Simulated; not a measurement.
# Sr2SbBeO6, PBE: a self-consistent calculation at fixed positions

Program: an electronic-structure code (development build), plane waves with its own PAW datasets. The cell is a known structure type with other elements put in, then strained and with its atoms displaced. It was generated, and needn't be a real material.

## Input

Lengths are in Å, energies in eV and positions fractional. Keys for the starting density, mixing and convergence are left out.

```yaml
crystal:
  lattice:
    - [-0.081607, 5.270938, -0.01298]
    - [5.350717, -0.081607, -0.031066]
    - [2.657152, 2.604107, -3.973229]
  atoms:
    - { symbol: Sr, position: [0.243528, 0.75691, 0.500177] }
    - { symbol: Sr, position: [0.761819, 0.254304, 0.497046] }
    - { symbol: Sb, position: [0.00093, 0.005711, 0.002409] }
    - { symbol: Be, position: [0.496121, 0.491386, 0.010387] }
    - { symbol: O, position: [0.771935, 0.762372, 0.475818] }
    - { symbol: O, position: [0.221613, 0.230023, 0.548383] }
    - { symbol: O, position: [0.231951, 0.249802, 0.978668] }
    - { symbol: O, position: [0.247595, 0.799099, 0.943714] }
    - { symbol: O, position: [0.757638, 0.771872, 0.954638] }
    - { symbol: O, position: [0.784821, 0.268452, 0.95671] }
kpoints:
  mp_grid: { grid: [4, 4, 5], shift: [0.0, 0.0, 0.0] }
magnetization:
  spin_polarized: false
scf:
  occupations: { method: fermi_dirac }
  lower_state_search: "off"
hamiltonian:
  pseudopotentials: { kind: paw }
  xc: pbe
basis:
  ecutwfc: 420
```

## Result

- Free energy: -17071.1407 eV per cell, -1707.1141 eV per atom (its zero depends on the PAW datasets)
- Energy extrapolated to zero smearing: -17071.0554 eV per cell
- Valence electrons: 73
- k-points at the start of the run: 42
- Spin: not polarised

Electrons near each atom are the smooth valence density's integral over a sphere (radii in Å: Sr 1.40, Sb 1.40, Be 1.31, O 0.95). The spheres may overlap, only waves up to 11 Å⁻¹ are summed, and the values aren't ionic charges.

| Atom | Electrons |
|---|---|
| Sr 1 | 8.13 |
| Sr 2 | 8.12 |
| Sb 3 | 16.20 |
| Be 4 | 1.98 |
| O 5 | 5.79 |
| O 6 | 5.84 |
| O 7 | 5.97 |
| O 8 | 5.87 |
| O 9 | 5.74 |
| O 10 | 5.81 |

Long-wave Fourier components of the smooth valence density, as its integral over the cell times exp(-iG·r), in electrons:

| h k l | d, Å | Re | Im |
|---|---|---|---|
| 0 1 1 | 4.453 | 11.9 | -0.59 |
| 0 1 0 | 4.406 | 13.1 | -0.69 |
| 1 0 1 | 4.394 | 12.0 | 0.11 |
| 1 0 0 | 4.373 | 14.7 | -0.17 |
| 0 0 1 | 3.951 | 8.91 | 5.80 |
| 1 -1 0 | 3.813 | 9.61 | -0.05 |
| 1 1 1 | 3.697 | 9.46 | -2.16 |
| 1 -1 -1 | 2.750 | 8.79 | 0.65 |
| 1 -1 1 | 2.737 | 8.87 | 0.15 |
| 1 1 2 | 2.715 | 8.40 | -0.61 |
| 1 1 0 | 2.684 | 7.88 | -3.41 |
| 0 2 1 | 2.674 | 8.00 | -1.12 |
| 2 0 1 | 2.635 | 8.29 | -3.86 |
| 0 1 2 | 2.374 | 4.13 | -0.32 |

This state isn't known to be the ground state.
